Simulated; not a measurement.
# Sr2Ni3Se2O2, a composed functional: a self-consistent calculation at fixed positions

Program: an electronic-structure code (development build), plane waves with its own PAW datasets. The cell is a known structure type with other elements put in, at an estimated volume. It was generated, and needn't be a real material.

## Input

Lengths are in Å, energies in eV and positions fractional. Keys for the starting density, mixing and convergence are left out.

```yaml
crystal:
  lattice:
    - [0.0, 3.923486, 0.0]
    - [3.923486, 0.0, 0.0]
    - [1.961743, 1.961743, -9.116851]
  atoms:
    - { symbol: Sr, position: [0.5921, 0.5921, 0.8158] }
    - { symbol: Sr, position: [0.4079, 0.4079, 0.1842] }
    - { symbol: Ni, position: [0.0, 0.0, 0.0] }
    - { symbol: Se, position: [0.171, 0.171, 0.658] }
    - { symbol: Se, position: [0.829, 0.829, 0.342] }
    - { symbol: Ni, position: [0.25, 0.75, 0.5] }
    - { symbol: Ni, position: [0.75, 0.25, 0.5] }
    - { symbol: O, position: [0.0, 0.5, 0.0] }
    - { symbol: O, position: [0.5, 0.0, 0.0] }
kpoints:
  mp_grid: { grid: [5, 5, 2], shift: [0.0, 0.0, 0.0] }
magnetization:
  spin_polarized: false
scf:
  occupations: { method: fermi_dirac }
  lower_state_search: "off"
hamiltonian:
  pseudopotentials: { kind: paw }
  xc: { exchange: { rpw86: 0.31, pbe: 0.69 }, correlation: pbe }
total_charge: 1
basis:
  ecutwfc: 420
```

## Result

- Free energy: -36772.0910 eV per cell, -4085.7879 eV per atom (its zero depends on the PAW datasets)
- Energy extrapolated to zero smearing: -36771.9118 eV per cell
- Valence electrons: 117
- k-points at the start of the run: 18
- Spin: not polarised

Electrons near each atom are the smooth valence density's integral over a sphere (radii in Å: Sr 1.40, Ni 1.38, Se 1.40, O 0.95). The spheres may overlap, only waves up to 11 Å⁻¹ are summed, and the values aren't ionic charges.

| Atom | Electrons |
|---|---|
| Sr 1 | 8.11 |
| Sr 2 | 8.11 |
| Ni 3 | 17.89 |
| Se 4 | 15.15 |
| Se 5 | 15.15 |
| Ni 6 | 17.60 |
| Ni 7 | 17.60 |
| O 8 | 5.65 |
| O 9 | 5.65 |

Long-wave Fourier components of the smooth valence density, as its integral over the cell times exp(-iG·r), in electrons:

| h k l | d, Å | Re | Im |
|---|---|---|---|
| 0 0 1 | 9.117 | -15.1 | 0.00 |
| 0 0 2 | 4.558 | 38.0 | 0.00 |
| 0 1 0 | 3.836 | 16.7 | 0.00 |
| 0 1 1 | 3.836 | 16.7 | 0.00 |
| 1 0 0 | 3.836 | 16.7 | 0.00 |
| 1 0 1 | 3.836 | 16.7 | 0.00 |
| 0 1 2 | 3.296 | -7.18 | 0.00 |
| 0 1 -1 | 3.296 | -7.18 | 0.00 |
| 1 0 2 | 3.296 | -7.18 | 0.00 |
| 1 0 -1 | 3.296 | -7.18 | 0.00 |
| 0 0 3 | 3.039 | 7.96 | 0.00 |
| 1 1 1 | 2.774 | 7.40 | 0.00 |
| 1 -1 0 | 2.774 | 7.40 | 0.00 |
| 0 1 3 | 2.671 | 32.7 | 0.00 |

This state isn't known to be the ground state.
